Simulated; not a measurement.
# Ru2O6Bi2, r2SCAN: a self-consistent calculation at fixed positions

Program: an electronic-structure code (development build), plane waves with its own PAW datasets. The cell is a known structure type with other elements put in, at an estimated volume. It was generated, and needn't be a real material.

## Input

Lengths are in Å, energies in eV and positions fractional. Keys for the starting density, mixing and convergence are left out.

```yaml
crystal:
  lattice:
    - [4.15403891, 0.0, 0.0]
    - [0.0, 4.15403891, 0.0]
    - [0.0, 0.0, 8.30807782]
  atoms:
    - { symbol: Ru, position: [0.0, 0.0, 0.0], spin: 5.0 }
    - { symbol: Ru, position: [0.0, 0.0, 0.5], spin: 5.0 }
    - { symbol: O, position: [0.5, 0.0, 0.0] }
    - { symbol: O, position: [0.5, 0.0, 0.5] }
    - { symbol: O, position: [0.0, 0.5, 0.0] }
    - { symbol: O, position: [0.0, 0.5, 0.5] }
    - { symbol: O, position: [0.0, 0.0, 0.25] }
    - { symbol: O, position: [0.0, 0.0, 0.75] }
    - { symbol: Bi, position: [0.5, 0.5, 0.25] }
    - { symbol: Bi, position: [0.5, 0.5, 0.75] }
kpoints:
  mp_grid: { grid: [4, 4, 2], shift: [0.5, 0.5, 0.0] }
magnetization:
  spin_polarized: true
scf:
  occupations: { method: fermi_dirac, width: 0.0554 }
hamiltonian:
  pseudopotentials: { kind: paw }
  xc: r2scan
basis:
  ecutwfc: 500
```

## Result

- Free energy: -40005.9008 eV per cell, -4000.5901 eV per atom (its zero depends on the PAW datasets)
- Energy extrapolated to zero smearing: -40005.8618 eV per cell
- Valence electrons: 98
- k-points at the start of the run: 16 (the crystal's symmetry wasn't imposed)
- Spin: collinear
- Total spin moment of the cell: about 3.1 μB

Electrons near each atom are the smooth valence density's integral over a sphere (radii in Å: Ru 1.40, O 0.95, Bi 1.40). The spheres may overlap, only waves up to 11 Å⁻¹ are summed, and the values aren't ionic charges. The spin moments are the program's own, from other spheres that don't overlap.

| Atom | Electrons | Spin moment, μB |
|---|---|---|
| Ru 1 | 15.16 | 1.04 |
| Ru 2 | 15.16 | 1.04 |
| O 3 | 5.59 | 0.10 |
| O 4 | 5.59 | 0.10 |
| O 5 | 5.59 | 0.10 |
| O 6 | 5.59 | 0.10 |
| O 7 | 5.60 | 0.09 |
| O 8 | 5.60 | 0.09 |
| Bi 9 | 12.31 | -0.02 |
| Bi 10 | 12.31 | -0.02 |

Long-wave Fourier components of the smooth valence density, as its integral over the cell times exp(-iG·r), in electrons:

| h k l | d, Å | Re | Im |
|---|---|---|---|
| 0 0 2 | 4.154 | 13.9 | 0.00 |
| 0 1 0 | 4.154 | 13.9 | 0.00 |
| 1 0 0 | 4.154 | 13.9 | 0.00 |
| 0 1 2 | 2.937 | 24.9 | 0.00 |
| 0 1 -2 | 2.937 | 24.9 | 0.00 |
| 1 0 2 | 2.937 | 24.9 | 0.00 |
| 1 0 -2 | 2.937 | 24.9 | 0.00 |
| 1 1 0 | 2.937 | 25.0 | 0.00 |
| 1 -1 0 | 2.937 | 25.0 | 0.00 |
| 1 1 2 | 2.398 | -19.1 | 0.00 |
| 1 1 -2 | 2.398 | -19.1 | 0.00 |
| 1 -1 2 | 2.398 | -19.1 | 0.00 |
| 1 -1 -2 | 2.398 | -19.1 | 0.00 |
| 0 0 4 | 2.077 | 40.7 | 0.00 |

This state isn't known to be the ground state.
